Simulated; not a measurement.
# Al2H8Na2Cu6Sn2, PBE: a self-consistent calculation at fixed positions

Program: an electronic-structure code (development build), plane waves with its own PAW datasets. The cell is a stack of two films. It was generated, and needn't be a real material.

## Input

Lengths are in Å, energies in eV and positions fractional. Keys for the starting density, mixing and convergence are left out.

```yaml
crystal:
  lattice:
    - [4.578812, -0.022871, -0.013092]
    - [0.025736, -5.191617, -0.000913]
    - [-0.030924, 0.001916, 10.797661]
  atoms:
    - { symbol: Al, position: [0.085553, 0.000397, 0.132057] }
    - { symbol: Al, position: [0.606861, 0.979928, 0.408285] }
    - { symbol: H, position: [0.863036, 0.117942, 0.482543] }
    - { symbol: H, position: [0.979612, 0.227919, 0.217785] }
    - { symbol: H, position: [0.370798, 0.811861, 0.468969] }
    - { symbol: H, position: [0.203717, 0.745614, 0.218236] }
    - { symbol: H, position: [0.861405, 0.837245, 0.068229] }
    - { symbol: H, position: [0.734086, 0.749135, 0.322226] }
    - { symbol: H, position: [0.329315, 0.095504, 0.042444] }
    - { symbol: H, position: [0.486466, 0.19957, 0.300521] }
    - { symbol: Na, position: [0.579484, 0.495034, 0.142845] }
    - { symbol: Na, position: [0.127192, 0.48203, 0.395799] }
    - { symbol: Cu, position: [0.844177, 0.354757, 0.823528] }
    - { symbol: Cu, position: [0.377746, 0.842025, 0.690055] }
    - { symbol: Sn, position: [0.343862, 0.33296, 0.680143] }
    - { symbol: Sn, position: [0.825917, 0.846934, 0.834724] }
    - { symbol: Cu, position: [0.340377, 0.592833, 0.895437] }
    - { symbol: Cu, position: [0.330052, 0.131129, 0.888937] }
    - { symbol: Cu, position: [0.875001, 0.108458, 0.615705] }
    - { symbol: Cu, position: [0.831961, 0.585921, 0.617526] }
kpoints:
  mp_grid: { grid: [4, 4, 2], shift: [0.0, 0.0, 0.0] }
magnetization:
  spin_polarized: false
scf:
  occupations: { method: fermi_dirac }
  lower_state_search: "off"
hamiltonian:
  pseudopotentials: { kind: paw }
  xc: pbe
basis:
  ecutwfc: 420
```

## Result

- Free energy: -55971.6070 eV per cell, -2798.5803 eV per atom (its zero depends on the PAW datasets)
- Energy extrapolated to zero smearing: -55971.5463 eV per cell
- Valence electrons: 174
- k-points at the start of the run: 20
- Spin: not polarised

Electrons near each atom are the smooth valence density's integral over a sphere (radii in Å: Al 1.40, H 0.66, Na 1.40, Cu 1.40, Sn 1.40). The spheres may overlap, only waves up to 11 Å⁻¹ are summed, and the values aren't ionic charges.

| Atom | Electrons |
|---|---|
| Al 1 | 2.66 |
| Al 2 | 2.58 |
| H 3 | 0.81 |
| H 4 | 0.71 |
| H 5 | 0.72 |
| H 6 | 0.68 |
| H 7 | 0.74 |
| H 8 | 0.70 |
| H 9 | 0.75 |
| H 10 | 0.67 |
| Na 11 | 8.23 |
| Na 12 | 8.27 |
| Cu 13 | 18.72 |
| Cu 14 | 18.67 |
| Sn 15 | 12.55 |
| Sn 16 | 12.42 |
| Cu 17 | 18.55 |
| Cu 18 | 18.78 |
| Cu 19 | 18.96 |
| Cu 20 | 18.56 |

Long-wave Fourier components of the smooth valence density, as its integral over the cell times exp(-iG·r), in electrons:

| h k l | d, Å | Re | Im |
|---|---|---|---|
| 0 0 1 | 10.797 | 1.53 | 85.3 |
| 0 0 2 | 5.399 | -24.0 | 2.28 |
| 0 1 0 | 5.191 | -13.9 | -5.10 |
| 0 1 -1 | 4.679 | -5.85 | -8.30 |
| 0 1 1 | 4.678 | 0.10 | 2.30 |
| 1 0 0 | 4.579 | -1.72 | -1.16 |
| 1 0 -1 | 4.224 | -18.5 | -18.1 |
| 1 0 1 | 4.207 | -22.2 | -17.6 |
| 0 1 -2 | 3.743 | -7.26 | 5.77 |
| 0 1 2 | 3.741 | 7.49 | -6.98 |
| 0 0 3 | 3.599 | -1.41 | 30.6 |
| 1 0 -2 | 3.502 | -21.5 | -0.21 |
| 1 0 2 | 3.482 | 31.1 | -7.52 |
| 1 1 0 | 3.451 | 1.36 | -15.9 |

This state isn't known to be the ground state.
